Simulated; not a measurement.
# BrSe2O8, a composed functional: a self-consistent calculation at fixed positions

Program: an electronic-structure code (development build), plane waves with its own PAW datasets. The cell is a known structure type with other elements put in, at an estimated volume. It was generated, and needn't be a real material.

## Input

Lengths are in Å, energies in eV and positions fractional. Keys for the starting density, mixing and convergence are left out.

```yaml
crystal:
  lattice:
    - [-1.975316, 3.456265, 3.855313]
    - [3.950632, 0.0, 0.0]
    - [1.975316, 3.456265, -3.855313]
  atoms:
    - { symbol: Br, position: [0.0, 0.0, 0.0] }
    - { symbol: Se, position: [0.381, 0.881, 0.619] }
    - { symbol: Se, position: [0.619, 0.119, 0.381] }
    - { symbol: O, position: [0.683, 0.0, 0.683] }
    - { symbol: O, position: [0.317, 0.0, 0.317] }
    - { symbol: O, position: [0.264, 0.434, 0.736] }
    - { symbol: O, position: [0.264, 0.094, 0.736] }
    - { symbol: O, position: [0.736, 0.906, 0.264] }
    - { symbol: O, position: [0.736, 0.566, 0.264] }
    - { symbol: O, position: [0.901, 0.401, 0.099] }
    - { symbol: O, position: [0.099, 0.599, 0.901] }
kpoints:
  mp_grid: { grid: [4, 5, 4], shift: [0.0, 0.5, 0.0] }
magnetization:
  spin_polarized: false
scf:
  occupations: { method: cold, width: 0.0825 }
  lower_state_search: "off"
hamiltonian:
  pseudopotentials: { kind: paw }
  xc: { exchange: r2scan, correlation: pbe }
basis:
  ecutwfc: 500
```

## Result

- Free energy: -18235.8398 eV per cell, -1657.8036 eV per atom (its zero depends on the PAW datasets)
- Energy extrapolated to zero smearing: -18235.8378 eV per cell
- Valence electrons: 87
- k-points at the start of the run: 27
- Spin: not polarised

Electrons near each atom are the smooth valence density's integral over a sphere (radii in Å: Br 1.40, Se 1.40, O 0.95). The spheres may overlap, only waves up to 11 Å⁻¹ are summed, and the values aren't ionic charges.

| Atom | Electrons |
|---|---|
| Br 1 | 6.82 |
| Se 2 | 20.97 |
| Se 3 | 20.97 |
| O 4 | 6.33 |
| O 5 | 6.33 |
| O 6 | 6.29 |
| O 7 | 6.29 |
| O 8 | 6.29 |
| O 9 | 6.29 |
| O 10 | 5.82 |
| O 11 | 5.82 |

Long-wave Fourier components of the smooth valence density, as its integral over the cell times exp(-iG·r), in electrons:

| h k l | d, Å | Re | Im |
|---|---|---|---|
| 0 0 1 | 5.147 | -12.1 | 0.00 |
| 1 0 0 | 5.147 | -12.1 | 0.00 |
| 1 0 -1 | 3.855 | -0.41 | 0.00 |
| 0 1 0 | 3.516 | 21.6 | 0.00 |
| 1 -1 -1 | 3.516 | 21.6 | 0.00 |
| 1 0 1 | 3.456 | 48.6 | 0.00 |
| 0 1 1 | 3.430 | -24.0 | 0.00 |
| 1 -1 0 | 3.430 | -24.0 | 0.00 |
| 0 0 2 | 2.574 | -14.7 | 0.00 |
| 2 0 0 | 2.574 | -14.7 | 0.00 |
| 0 1 -1 | 2.563 | -12.5 | 0.00 |
| 1 1 0 | 2.563 | -12.5 | 0.00 |
| 1 -1 -2 | 2.563 | -12.5 | 0.00 |
| 2 -1 -1 | 2.563 | -12.5 | 0.00 |

This state isn't known to be the ground state.
